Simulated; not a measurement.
# B2HoV2, PBEsol with spin-orbit coupling: a self-consistent calculation at fixed positions

Program: an electronic-structure code (development build), plane waves with its own PAW datasets. The cell is a known structure type with other elements put in, at an estimated volume. It was generated, and needn't be a real material.

## Input

Lengths are in Å, energies in eV and positions fractional. Keys for the starting density, mixing and convergence are left out.

```yaml
crystal:
  lattice:
    - [0.0, 3.61050175, 0.0]
    - [3.61050175, 0.0, 0.0]
    - [1.80525088, 1.80525088, -4.91782938]
  atoms:
    - { symbol: B, position: [0.3861, 0.3861, 0.2278] }
    - { symbol: B, position: [0.6139, 0.6139, 0.7722] }
    - { symbol: Ho, position: [0.0, 0.0, 0.0], spin: 4, spin_axis: [-0.87651, -0.02924, 0.4805] }
    - { symbol: V, position: [0.75, 0.25, 0.5], spin: 2, spin_axis: [-0.87651, -0.02924, 0.4805] }
    - { symbol: V, position: [0.25, 0.75, 0.5], spin: 2, spin_axis: [-0.87651, -0.02924, 0.4805] }
kpoints:
  mp_grid: { grid: [5, 5, 4], shift: [0.0, 0.0, 0.5] }
magnetization:
  noncollinear: true
  spin_orbit: true
scf:
  occupations: { method: fermi_dirac }
hamiltonian:
  pseudopotentials: { kind: paw_fr }
  xc: pbesol
basis:
  ecutwfc: 420
```

## Result

- Free energy: -17298.2633 eV per cell, -3459.6527 eV per atom (its zero depends on the PAW datasets)
- Energy extrapolated to zero smearing: -17298.1671 eV per cell
- Valence electrons: 53
- k-points at the start of the run: 50
- Spin: spinor wavefunctions
- Total spin moment of the cell: about (-0.7, -0.9, 3.5) μB

Electrons near each atom are the smooth valence density's integral over a sphere (radii in Å: B 1.15, Ho 1.40, V 1.40). The spheres may overlap, only waves up to 11 Å⁻¹ are summed, and the values aren't ionic charges. The spin moments are the program's own, under a smooth weight round each atom that overlaps its neighbours', so an atom can show some of a neighbour's spin and they needn't add up to the total.

| Atom | Electrons | Spin moment (x, y, z), μB |
|---|---|---|
| B 1 | 2.84 | 0.00, 0.00, 0.00 |
| B 2 | 2.84 | 0.00, 0.00, 0.00 |
| Ho 3 | 19.00 | -0.62, -0.86, 3.35 |
| V 4 | 12.69 | -0.01, -0.01, 0.03 |
| V 5 | 12.69 | -0.01, -0.01, 0.03 |

Long-wave Fourier components of the smooth valence density, as its integral over the cell times exp(-iG·r), in electrons:

| h k l | d, Å | Re | Im |
|---|---|---|---|
| 0 0 1 | 4.918 | -3.70 | 0.00 |
| 0 1 1 | 3.389 | 12.1 | 0.00 |
| 1 0 1 | 3.389 | 12.1 | 0.00 |
| 0 1 0 | 3.389 | 12.1 | 0.00 |
| 1 0 0 | 3.389 | 12.1 | 0.00 |
| 1 1 1 | 2.553 | -0.67 | 0.00 |
| 1 -1 0 | 2.553 | -0.67 | 0.00 |
| 0 0 2 | 2.459 | 23.7 | 0.00 |
| 0 1 2 | 2.427 | 12.4 | 0.00 |
| 1 0 2 | 2.427 | 12.4 | 0.00 |
| 0 1 -1 | 2.427 | 12.4 | 0.00 |
| 1 0 -1 | 2.427 | 12.4 | 0.00 |
| 1 1 2 | 2.266 | 23.8 | 0.00 |
| 1 -1 1 | 2.266 | 23.8 | 0.00 |

This state isn't known to be the ground state. An open f shell has many self-consistent states, and a run often ends in a higher one.
